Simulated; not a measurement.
# GeGa4O8, r2SCAN: a self-consistent calculation at fixed positions

Program: an electronic-structure code (development build), plane waves with its own PAW datasets. The cell is a crystal's, with a point defect. It was generated, and needn't be a real material. It carries a charge of +2 e.

## Input

Lengths are in Å, energies in eV and positions fractional. Keys for the starting density, mixing and convergence are left out.

```yaml
crystal:
  lattice:
    - [0.036937, 3.045702, -0.03929]
    - [6.027375, -1.448062, 0.105267]
    - [-0.76245, 1.615286, -8.051057]
  atoms:
    - { symbol: Ge, position: [0.025705, 0.017211, 0.006103] }
    - { symbol: Ga, position: [0.798961, 0.149322, 0.665664] }
    - { symbol: Ga, position: [0.195497, 0.826042, 0.38106] }
    - { symbol: Ga, position: [0.485775, 0.643743, 0.716413] }
    - { symbol: O, position: [0.49834, 0.345152, 0.263293] }
    - { symbol: O, position: [0.151988, 0.105359, 0.770505] }
    - { symbol: O, position: [0.827089, 0.86708, 0.218558] }
    - { symbol: Ga, position: [0.659536, 0.814717, 0.534142] }
    - { symbol: O, position: [0.352507, 0.16996, 0.449835] }
    - { symbol: O, position: [0.407604, 0.806851, 0.92591] }
    - { symbol: O, position: [0.482239, 0.167, 0.075256] }
    - { symbol: O, position: [0.94224, 0.483668, 0.687828] }
    - { symbol: O, position: [0.070941, 0.536535, 0.31299] }
kpoints:
  mp_grid: { grid: [6, 3, 3], shift: [0.0, 0.0, 0.0] }
magnetization:
  spin_polarized: false
scf:
  occupations: { method: fermi_dirac, width: 0.1153 }
hamiltonian:
  pseudopotentials: { kind: paw }
  xc: r2scan
total_charge: 2
basis:
  ecutwfc: 500
```

## Result

- Free energy: -24005.8928 eV per cell, -1846.6071 eV per atom (its zero depends on the PAW datasets)
- Energy extrapolated to zero smearing: -24005.8208 eV per cell
- Valence electrons: 112
- k-points at the start of the run: 28
- Spin: not polarised

Electrons near each atom are the smooth valence density's integral over a sphere (radii in Å: Ge 1.40, Ga 1.40, O 0.95). The spheres may overlap, only waves up to 11 Å⁻¹ are summed, and the values aren't ionic charges.

| Atom | Electrons |
|---|---|
| Ge 1 | 14.07 |
| Ga 2 | 13.43 |
| Ga 3 | 13.69 |
| Ga 4 | 13.62 |
| O 5 | 5.06 |
| O 6 | 5.88 |
| O 7 | 5.57 |
| Ga 8 | 13.54 |
| O 9 | 5.37 |
| O 10 | 5.65 |
| O 11 | 5.71 |
| O 12 | 5.76 |
| O 13 | 5.36 |

Long-wave Fourier components of the smooth valence density, as the integral over the cell of the density times exp(-iG·r), in electrons:

| h k l | d, Å | Re | Im |
|---|---|---|---|
| 0 0 1 | 8.018 | -14.6 | 8.68 |
| 0 1 0 | 6.008 | 23.2 | 11.8 |
| 0 1 -1 | 5.087 | 6.45 | -8.54 |
| 0 1 1 | 4.570 | 10.9 | -11.7 |
| 0 0 2 | 4.009 | -4.65 | -5.04 |
| 0 1 -2 | 3.520 | 34.5 | 4.51 |
| 0 1 2 | 3.175 | 11.3 | 4.05 |
| 0 2 0 | 3.004 | -7.38 | -7.06 |
| 0 2 -1 | 2.922 | -9.49 | -5.67 |
| 1 0 0 | 2.922 | -0.65 | -1.02 |
| 1 0 1 | 2.919 | -4.47 | -9.54 |
| 1 -1 1 | 2.911 | -14.2 | -3.90 |
| 1 -1 0 | 2.858 | 6.53 | 5.91 |
| 0 2 1 | 2.715 | 38.1 | -3.46 |

This state isn't known to be the ground state.
